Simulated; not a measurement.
# Tl4Be2, r2SCAN: a self-consistent calculation at fixed positions

Program: an electronic-structure code (development build), plane waves with its own PAW datasets. The cell is a known structure type with other elements put in, at an estimated volume. It was generated, and needn't be a real material.

## Input

Lengths are in Å, energies in eV and positions fractional. Keys for the starting density, mixing and convergence are left out.

```yaml
crystal:
  lattice:
    - [0.0, 0.0, 5.397048]
    - [5.456935, 0.0, 0.0]
    - [2.728467, 5.063024, -2.698524]
  atoms:
    - { symbol: Tl, position: [0.11171, 0.09529, 0.22342] }
    - { symbol: Tl, position: [0.88829, 0.90471, 0.77658] }
    - { symbol: Tl, position: [0.38829, 0.31871, 0.77658] }
    - { symbol: Tl, position: [0.61171, 0.68129, 0.22342] }
    - { symbol: Be, position: [0.25, 0.0, 0.0] }
    - { symbol: Be, position: [0.75, 0.0, 0.0] }
kpoints:
  mp_grid: { grid: [4, 4, 4], shift: [0.0, 0.0, 0.0] }
magnetization:
  spin_polarized: false
scf:
  occupations: { method: fermi_dirac }
  lower_state_search: "off"
hamiltonian:
  pseudopotentials: { kind: paw }
  xc: r2scan
basis:
  ecutwfc: 500
```

## Result

- Free energy: -46011.7594 eV per cell, -7668.6266 eV per atom (its zero depends on the PAW datasets)
- Energy extrapolated to zero smearing: -46011.6993 eV per cell
- Valence electrons: 56
- k-points at the start of the run: 18
- Spin: not polarised

Electrons near each atom are the smooth valence density's integral over a sphere (radii in Å: Tl 1.40, Be 1.31). The spheres may overlap, only waves up to 11 Å⁻¹ are summed, and the values aren't ionic charges.

| Atom | Electrons |
|---|---|
| Tl 1 | 11.51 |
| Tl 2 | 11.51 |
| Tl 3 | 11.51 |
| Tl 4 | 11.51 |
| Be 5 | 3.22 |
| Be 6 | 3.22 |

Long-wave Fourier components of the smooth valence density, as its integral over the cell times exp(-iG·r), in electrons:

| h k l | d, Å | Re | Im |
|---|---|---|---|
| 0 0 1 | 5.063 | 9.39 | 0.00 |
| 0 1 0 | 4.804 | 10.6 | 0.00 |
| 0 1 1 | 4.804 | 10.6 | 0.00 |
| 1 1 1 | 3.058 | -26.6 | 0.00 |
| 1 -1 0 | 3.058 | 26.6 | 0.00 |
| 1 1 -1 | 3.058 | 26.6 | 0.00 |
| 1 -1 -2 | 3.058 | -26.6 | 0.00 |
| 0 1 2 | 2.871 | -2.34 | 0.00 |
| 0 1 -1 | 2.871 | -2.34 | 0.00 |
| 0 2 1 | 2.728 | -20.2 | 0.00 |
| 2 0 -1 | 2.699 | 23.1 | 0.00 |
| 0 0 2 | 2.531 | -20.5 | 0.00 |
| 0 2 0 | 2.402 | -2.43 | 0.00 |
| 0 2 2 | 2.402 | -2.43 | 0.00 |

This state isn't known to be the ground state.
